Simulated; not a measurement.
# CuO2Ca2Br2, PBE with spin-orbit coupling: a self-consistent calculation at fixed positions

Program: an electronic-structure code (development build), plane waves with its own PAW datasets. The cell is strained, with displaced atoms. It was generated, and needn't be a real material.

## Input

Lengths are in Å, energies in eV and positions fractional. Keys for the starting density, mixing and convergence are left out.

```yaml
crystal:
  lattice:
    - [-0.02153, 3.827891, -0.041543]
    - [3.80295, -0.02153, -0.055854]
    - [2.015132, 1.995722, -8.904299]
  atoms:
    - { symbol: Cu, position: [0.017025, 0.999867, 0.996439], spin: 1, spin_axis: [0.21564, 0.21356, -0.95283] }
    - { symbol: O, position: [0.521146, 0.006815, 0.010169] }
    - { symbol: O, position: [0.984485, 0.501462, 0.990719] }
    - { symbol: Ca, position: [0.44027, 0.399806, 0.185933] }
    - { symbol: Ca, position: [0.566661, 0.577794, 0.820444] }
    - { symbol: Br, position: [0.202761, 0.214365, 0.661759] }
    - { symbol: Br, position: [0.809816, 0.802625, 0.342674] }
kpoints:
  mp_grid: { grid: [5, 5, 2], shift: [0.5, 0.0, 0.5] }
magnetization:
  noncollinear: true
  spin_orbit: true
scf:
  occupations: { method: fermi_dirac, width: 0.0311 }
hamiltonian:
  pseudopotentials: { kind: paw_fr }
  xc: pbe
basis:
  ecutwfc: 420
```

## Result

- Free energy: -16969.3336 eV per cell, -2424.1905 eV per atom (its zero depends on the PAW datasets)
- Energy extrapolated to zero smearing: -16969.3318 eV per cell
- Valence electrons: 65
- k-points at the start of the run: 50
- Spin: spinor wavefunctions, with every site's spin moment under 0.01 μB

Electrons near each atom are the smooth valence density's integral over a sphere (radii in Å: Cu 1.40, O 0.95, Ca 1.40, Br 1.40). The spheres may overlap, only waves up to 11 Å⁻¹ are summed, and the values aren't ionic charges.

| Atom | Electrons |
|---|---|
| Cu 1 | 19.41 |
| O 2 | 5.69 |
| O 3 | 5.70 |
| Ca 4 | 8.50 |
| Ca 5 | 8.52 |
| Br 6 | 6.15 |
| Br 7 | 6.14 |

Long-wave Fourier components of the smooth valence density, as its integral over the cell times exp(-iG·r), in electrons:

| h k l | d, Å | Re | Im |
|---|---|---|---|
| 0 0 1 | 8.851 | 30.6 | 0.33 |
| 0 0 2 | 4.426 | 13.6 | 1.18 |
| 1 0 1 | 3.757 | 11.1 | 0.59 |
| 0 1 1 | 3.739 | 10.1 | -1.36 |
| 1 0 0 | 3.724 | 6.14 | -0.37 |
| 0 1 0 | 3.695 | 6.77 | -1.05 |
| 1 0 2 | 3.243 | 12.2 | 1.52 |
| 0 1 2 | 3.239 | 10.3 | -0.06 |
| 1 0 -1 | 3.180 | 8.03 | -1.26 |
| 0 1 -1 | 3.155 | 10.2 | 0.51 |
| 0 0 3 | 2.950 | 17.9 | 1.31 |
| 1 -1 0 | 2.713 | 20.1 | -2.46 |
| 1 1 1 | 2.681 | 19.6 | -0.94 |
| 0 1 3 | 2.629 | 24.8 | -0.77 |

This state isn't known to be the ground state.
